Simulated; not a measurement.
# Eu4Zn4As6, PBEsol: a self-consistent calculation at fixed positions

Program: an electronic-structure code (development build), plane waves with its own PAW datasets. The cell matches entry 4328429 of the Crystallography Open Database, at 0.997 times its volume per atom.

## Input

Lengths are in Å, energies in eV and positions fractional. Keys for the starting density, mixing and convergence are left out.

```yaml
crystal:
  lattice:
    - [8.0075602, 2.12526002, 0.0]
    - [8.0075602, -2.12526002, 0.0]
    - [7.05786116, 0.0, -9.52945615]
  atoms:
    - { symbol: Eu, position: [0.26674, 0.26674, 0.33571] }
    - { symbol: Eu, position: [0.73326, 0.73326, 0.66429] }
    - { symbol: Eu, position: [0.39395, 0.39395, 0.94978] }
    - { symbol: Eu, position: [0.60605, 0.60605, 0.05022] }
    - { symbol: Zn, position: [0.04012, 0.04012, 0.6857] }
    - { symbol: Zn, position: [0.95988, 0.95988, 0.3143] }
    - { symbol: Zn, position: [0.41019, 0.41019, 0.65286] }
    - { symbol: Zn, position: [0.58981, 0.58981, 0.34714] }
    - { symbol: As, position: [0.07743, 0.07743, 0.87513] }
    - { symbol: As, position: [0.92257, 0.92257, 0.12487] }
    - { symbol: As, position: [0.15341, 0.15341, 0.19967] }
    - { symbol: As, position: [0.84659, 0.84659, 0.80033] }
    - { symbol: As, position: [0.38709, 0.38709, 0.45992] }
    - { symbol: As, position: [0.61291, 0.61291, 0.54008] }
kpoints:
  mp_grid: { grid: [5, 5, 2], shift: [0.5, 0.5, 0.0] }
magnetization:
  spin_polarized: false
scf:
  occupations: { method: fermi_dirac, width: 0.0106 }
  lower_state_search: "off"
hamiltonian:
  pseudopotentials: { kind: paw }
  xc: pbesol
basis:
  ecutwfc: 420
```

## Result

- Free energy: -76642.0296 eV per cell, -5474.4307 eV per atom (its zero depends on the PAW datasets)
- Energy extrapolated to zero smearing: -76641.9691 eV per cell
- Valence electrons: 206
- k-points at the start of the run: 18
- Spin: not polarised

Electrons near each atom are the smooth valence density's integral over a sphere (radii in Å: Eu 1.40, Zn 1.40, As 1.40). The spheres may overlap, only waves up to 11 Å⁻¹ are summed, and the values aren't ionic charges.

| Atom | Electrons |
|---|---|
| Eu 1 | 14.76 |
| Eu 2 | 14.76 |
| Eu 3 | 14.72 |
| Eu 4 | 14.72 |
| Zn 5 | 11.31 |
| Zn 6 | 11.31 |
| Zn 7 | 11.28 |
| Zn 8 | 11.28 |
| As 9 | 14.11 |
| As 10 | 14.11 |
| As 11 | 14.18 |
| As 12 | 14.18 |
| As 13 | 14.20 |
| As 14 | 14.20 |

Long-wave Fourier components of the smooth valence density, as its integral over the cell times exp(-iG·r), in electrons:

| h k l | d, Å | Re | Im |
|---|---|---|---|
| 0 0 1 | 9.530 | -6.89 | 0.00 |
| 1 1 1 | 7.968 | 0.90 | 0.00 |
| 1 1 0 | 6.435 | 16.6 | 0.00 |
| 1 1 2 | 5.835 | -2.66 | 0.00 |
| 0 0 2 | 4.765 | -10.6 | 0.00 |
| 1 1 -1 | 4.281 | 20.1 | 0.00 |
| 0 1 0 | 4.036 | -2.45 | 0.00 |
| 1 0 0 | 4.036 | -2.45 | 0.00 |
| 0 1 1 | 3.994 | 4.30 | 0.00 |
| 1 0 1 | 3.994 | 4.30 | 0.00 |
| 2 2 2 | 3.984 | -3.49 | 0.00 |
| 1 1 3 | 3.922 | 14.9 | 0.00 |
| 2 2 1 | 3.813 | 5.08 | 0.00 |
| 2 2 3 | 3.553 | 34.6 | 0.00 |

This state isn't known to be the ground state.
